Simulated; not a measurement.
# N2Ti2Ag2, r2SCAN: a self-consistent calculation at fixed positions

Program: an electronic-structure code (development build), plane waves with its own PAW datasets. The cell is a known structure type with other elements put in, at an estimated volume. It was generated, and needn't be a real material.

## Input

Lengths are in Å, energies in eV and positions fractional. Keys for the starting density, mixing and convergence are left out.

```yaml
crystal:
  lattice:
    - [3.442575, 0.0, 0.0]
    - [0.0, 3.070452, 0.0]
    - [0.0, 0.0, 7.822447]
  atoms:
    - { symbol: "N", position: [0.0, 0.0, 0.97] }
    - { symbol: "N", position: [0.5, 0.5, 0.03] }
    - { symbol: Ti, position: [0.0, 0.5, 0.08] }
    - { symbol: Ti, position: [0.5, 0.0, 0.92] }
    - { symbol: Ag, position: [0.0, 0.0, 0.315] }
    - { symbol: Ag, position: [0.5, 0.5, 0.685] }
kpoints:
  mp_grid: { grid: [5, 6, 3], shift: [0.0, 0.0, 0.0] }
magnetization:
  spin_polarized: false
scf:
  occupations: { method: fermi_dirac }
  lower_state_search: "off"
hamiltonian:
  pseudopotentials: { kind: paw }
  xc: r2scan
basis:
  ecutwfc: 500
```

## Result

- Free energy: -20983.2988 eV per cell, -3497.2165 eV per atom (its zero depends on the PAW datasets)
- Energy extrapolated to zero smearing: -20983.2735 eV per cell
- Valence electrons: 72
- k-points at the start of the run: 24
- Spin: not polarised

Electrons near each atom are the smooth valence density's integral over a sphere (radii in Å: N 1.02, Ti 1.40, Ag 1.40). The spheres may overlap, only waves up to 11 Å⁻¹ are summed, and the values aren't ionic charges.

| Atom | Electrons |
|---|---|
| N 1 | 5.68 |
| N 2 | 5.68 |
| Ti 3 | 13.78 |
| Ti 4 | 13.78 |
| Ag 5 | 18.20 |
| Ag 6 | 18.20 |

Long-wave Fourier components of the smooth valence density, as its integral over the cell times exp(-iG·r), in electrons:

| h k l | d, Å | Re | Im |
|---|---|---|---|
| 0 0 1 | 7.822 | 14.4 | 0.00 |
| 0 0 2 | 3.911 | -3.43 | 0.00 |
| 1 0 1 | 3.151 | 0.00 | -30.0 |
| 1 0 -1 | 3.151 | 0.00 | 30.0 |
| 0 1 1 | 2.858 | 0.00 | -14.3 |
| 0 1 -1 | 2.858 | 0.00 | 14.3 |
| 0 0 3 | 2.607 | 27.5 | 0.00 |
| 1 0 2 | 2.584 | 0.00 | 7.55 |
| 1 0 -2 | 2.584 | 0.00 | -7.55 |
| 0 1 2 | 2.415 | 0.00 | 27.5 |
| 0 1 -2 | 2.415 | 0.00 | -27.5 |
| 1 1 0 | 2.291 | 13.8 | 0.00 |
| 1 -1 0 | 2.291 | 13.8 | 0.00 |
| 1 1 1 | 2.199 | -12.0 | 0.00 |

This state isn't known to be the ground state.
